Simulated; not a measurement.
# P2Zn2K4, r2SCAN: a self-consistent calculation at fixed positions

Program: an electronic-structure code (development build), plane waves with its own PAW datasets. The cell is a known structure type with other elements put in, then strained and with its atoms displaced. It was generated, and needn't be a real material.

## Input

Lengths are in Å, energies in eV and positions fractional. Keys for the starting density, mixing and convergence are left out.

```yaml
crystal:
  lattice:
    - [5.274425, 4.327188, 0.028409]
    - [5.29485, -4.352491, 0.046878]
    - [-0.045049, 0.013691, -6.37096]
  atoms:
    - { symbol: P, position: [0.779304, 0.227926, 0.732363] }
    - { symbol: P, position: [0.252814, 0.805239, 0.240499] }
    - { symbol: Zn, position: [0.481176, 0.492851, 0.999164] }
    - { symbol: Zn, position: [0.508383, 0.479746, 0.473646] }
    - { symbol: K, position: [0.313028, 0.050669, 0.811038] }
    - { symbol: K, position: [0.711481, 0.976876, 0.255625] }
    - { symbol: K, position: [0.056349, 0.315838, 0.259322] }
    - { symbol: K, position: [0.972554, 0.695086, 0.771951] }
kpoints:
  mp_grid: { grid: [3, 3, 3], shift: [0.0, 0.0, 0.0] }
magnetization:
  spin_polarized: false
scf:
  occupations: { method: gaussian, width: 0.049 }
  lower_state_search: "off"
hamiltonian:
  pseudopotentials: { kind: paw }
  xc: r2scan
basis:
  ecutwfc: 500
```

## Result

- Free energy: -14339.7055 eV per cell, -1792.4632 eV per atom (its zero depends on the PAW datasets)
- Energy extrapolated to zero smearing: -14339.7033 eV per cell
- Valence electrons: 70
- k-points at the start of the run: 14
- Spin: not polarised

Electrons near each atom are the smooth valence density's integral over a sphere (radii in Å: P 1.39, Zn 1.40, K 1.40). The spheres may overlap, only waves up to 11 Å⁻¹ are summed, and the values aren't ionic charges.

| Atom | Electrons |
|---|---|
| P 1 | 4.06 |
| P 2 | 4.09 |
| Zn 3 | 10.86 |
| Zn 4 | 10.84 |
| K 5 | 7.82 |
| K 6 | 7.82 |
| K 7 | 7.82 |
| K 8 | 7.81 |

Long-wave Fourier components of the smooth valence density, as its integral over the cell times exp(-iG·r), in electrons:

| h k l | d, Å | Re | Im |
|---|---|---|---|
| 0 1 0 | 6.723 | -10.6 | -3.32 |
| 1 0 0 | 6.692 | -11.3 | -1.83 |
| 0 0 1 | 6.370 | 3.10 | -2.44 |
| 1 1 0 | 5.284 | 12.7 | 3.26 |
| 0 1 -1 | 4.653 | 4.78 | 1.19 |
| 1 0 -1 | 4.627 | -2.56 | -6.39 |
| 1 0 1 | 4.601 | 1.49 | -2.74 |
| 0 1 1 | 4.596 | -1.27 | 2.38 |
| 1 -1 0 | 4.340 | 10.7 | -1.03 |
| 1 1 -1 | 4.096 | -1.25 | 1.44 |
| 1 1 1 | 4.039 | -2.19 | -1.70 |
| 1 -1 1 | 3.594 | 20.7 | -3.30 |
| 1 -1 -1 | 3.580 | -20.4 | 0.62 |
| 0 2 0 | 3.361 | 15.5 | 2.77 |

This state isn't known to be the ground state.
